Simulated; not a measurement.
# Co2N2Hf, r2SCAN: a self-consistent calculation at fixed positions

Program: an electronic-structure code (development build), plane waves with its own PAW datasets. The cell is a known structure type with other elements put in, at an estimated volume. It was generated, and needn't be a real material.

## Input

Lengths are in Å, energies in eV and positions fractional. Keys for the starting density, mixing and convergence are left out.

```yaml
crystal:
  lattice:
    - [0.0, 3.453821, 0.0]
    - [3.453821, 0.0, 0.0]
    - [1.726911, 1.726911, -4.455799]
  atoms:
    - { symbol: Co, position: [0.75, 0.25, 0.5], spin: 3.0 }
    - { symbol: Co, position: [0.25, 0.75, 0.5], spin: -3.0 }
    - { symbol: "N", position: [0.375, 0.375, 0.25] }
    - { symbol: "N", position: [0.625, 0.625, 0.75] }
    - { symbol: Hf, position: [0.0, 0.0, 0.0] }
kpoints:
  mp_grid: { grid: [6, 6, 4], shift: [0.5, 0.5, 0.0] }
magnetization:
  spin_polarized: true
scf:
  occupations: { method: fermi_dirac, width: 0.0633 }
hamiltonian:
  pseudopotentials: { kind: paw }
  xc: r2scan
basis:
  ecutwfc: 500
```

## Result

- Free energy: -26764.6476 eV per cell, -5352.9295 eV per atom (its zero depends on the PAW datasets)
- Energy extrapolated to zero smearing: -26764.6241 eV per cell
- Valence electrons: 70
- k-points at the start of the run: 45
- Spin: collinear
- Total spin moment of the cell: about -2.8 μB

Electrons near each atom are the smooth valence density's integral over a sphere (radii in Å: Co 1.39, N 1.02, Hf 1.40). The spheres may overlap, only waves up to 11 Å⁻¹ are summed, and the values aren't ionic charges. The spin moments are the program's own, from other spheres that don't overlap.

| Atom | Electrons | Spin moment, μB |
|---|---|---|
| Co 1 | 17.44 | -1.35 |
| Co 2 | 17.44 | -1.35 |
| N 3 | 4.78 | -0.14 |
| N 4 | 4.78 | -0.14 |
| Hf 5 | 23.79 | 0.09 |

Long-wave Fourier components of the smooth valence density, as its integral over the cell times exp(-iG·r), in electrons:

| h k l | d, Å | Re | Im |
|---|---|---|---|
| 0 0 1 | 4.456 | -8.20 | 0.00 |
| 0 1 0 | 3.220 | 13.1 | 0.00 |
| 0 1 1 | 3.220 | 13.1 | 0.00 |
| 1 0 0 | 3.220 | 13.1 | 0.00 |
| 1 0 1 | 3.220 | 13.1 | 0.00 |
| 1 1 1 | 2.442 | -2.04 | 0.00 |
| 1 -1 0 | 2.442 | -2.04 | 0.00 |
| 0 1 2 | 2.252 | 17.1 | 0.00 |
| 1 0 2 | 2.252 | 17.1 | 0.00 |
| 0 1 -1 | 2.252 | 17.1 | 0.00 |
| 1 0 -1 | 2.252 | 17.1 | 0.00 |
| 0 0 2 | 2.228 | 29.6 | 0.00 |
| 1 1 2 | 2.142 | 33.5 | 0.00 |
| 1 -1 1 | 2.142 | 33.5 | 0.00 |

This state isn't known to be the ground state.
